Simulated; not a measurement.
# F6TiRb2K, a composed functional: a self-consistent calculation at fixed positions

Program: an electronic-structure code (development build), plane waves with its own PAW datasets. The cell is a slab in vacuum. It was generated, and needn't be a real material.

## Input

Lengths are in Å, energies in eV and positions fractional. Keys for the starting density, mixing and convergence are left out.

```yaml
crystal:
  lattice:
    - [6.434088, 0.0, 0.0]
    - [0.125128, 9.246366, 0.0]
    - [0.0, 0.0, 12.09847]
  atoms:
    - { symbol: F, position: [0.611307, 0.622858, 0.077957] }
    - { symbol: F, position: [0.137665, 0.12508, 0.055967] }
    - { symbol: F, position: [0.688603, 0.100007, 0.053763] }
    - { symbol: F, position: [0.180808, 0.60802, 0.084739] }
    - { symbol: F, position: [0.395865, 0.394773, 0.215284] }
    - { symbol: F, position: [0.436634, 0.836253, 0.194056] }
    - { symbol: Ti, position: [0.412369, 0.612811, 0.222614] }
    - { symbol: Rb, position: [0.878448, 0.345127, 0.199764] }
    - { symbol: Rb, position: [0.909542, 0.886569, 0.208538] }
    - { symbol: K, position: [0.359902, 0.103837, 0.184507] }
kpoints:
  mp_grid: { grid: [3, 2, 1], shift: [0.5, 0.0, 0.0] }
magnetization:
  spin_polarized: false
scf:
  occupations: { method: fermi_dirac }
  lower_state_search: "off"
hamiltonian:
  pseudopotentials: { kind: paw }
  xc: { exchange: { rpw86: 0.11, rpbe: 0.89 }, correlation: pbe }
basis:
  ecutwfc: 420
```

## Result

- Free energy: -15474.2207 eV per cell, -1547.4221 eV per atom (its zero depends on the PAW datasets)
- Energy extrapolated to zero smearing: -15474.0481 eV per cell
- Valence electrons: 81
- k-points at the start of the run: 4
- Spin: not polarised

Electrons near each atom are the smooth valence density's integral over a sphere (radii in Å: F 0.96, Ti 1.40, Rb 1.40, K 1.40). The spheres may overlap, only waves up to 11 Å⁻¹ are summed, and the values aren't ionic charges.

| Atom | Electrons |
|---|---|
| F 1 | 6.57 |
| F 2 | 6.64 |
| F 3 | 6.58 |
| F 4 | 6.57 |
| F 5 | 6.66 |
| F 6 | 6.65 |
| Ti 7 | 10.59 |
| Rb 8 | 7.42 |
| Rb 9 | 7.42 |
| K 10 | 8.01 |

Long-wave Fourier components of the smooth valence density, as the integral over the cell of the density times exp(-iG·r), in electrons:

| h k l | d, Å | Re | Im |
|---|---|---|---|
| 0 0 1 | 12.098 | 40.2 | -59.4 |
| 0 1 0 | 9.246 | -1.79 | 2.50 |
| 0 1 1 | 7.346 | 6.39 | 3.22 |
| 0 1 -1 | 7.346 | -1.64 | -4.95 |
| 1 0 0 | 6.434 | -14.5 | -9.82 |
| 0 0 2 | 6.049 | -19.7 | -44.1 |
| 1 0 1 | 5.680 | -13.2 | 10.8 |
| 1 0 -1 | 5.680 | 5.50 | -16.5 |
| 1 1 0 | 5.315 | 9.55 | -3.79 |
| 1 -1 0 | 5.248 | 5.63 | 12.7 |
| 0 1 2 | 5.062 | 8.22 | -4.91 |
| 0 1 -2 | 5.062 | 4.63 | -5.04 |
| 1 1 1 | 4.866 | -0.15 | -10.3 |
| 1 1 -1 | 4.866 | 5.50 | 5.27 |

This state isn't known to be the ground state.
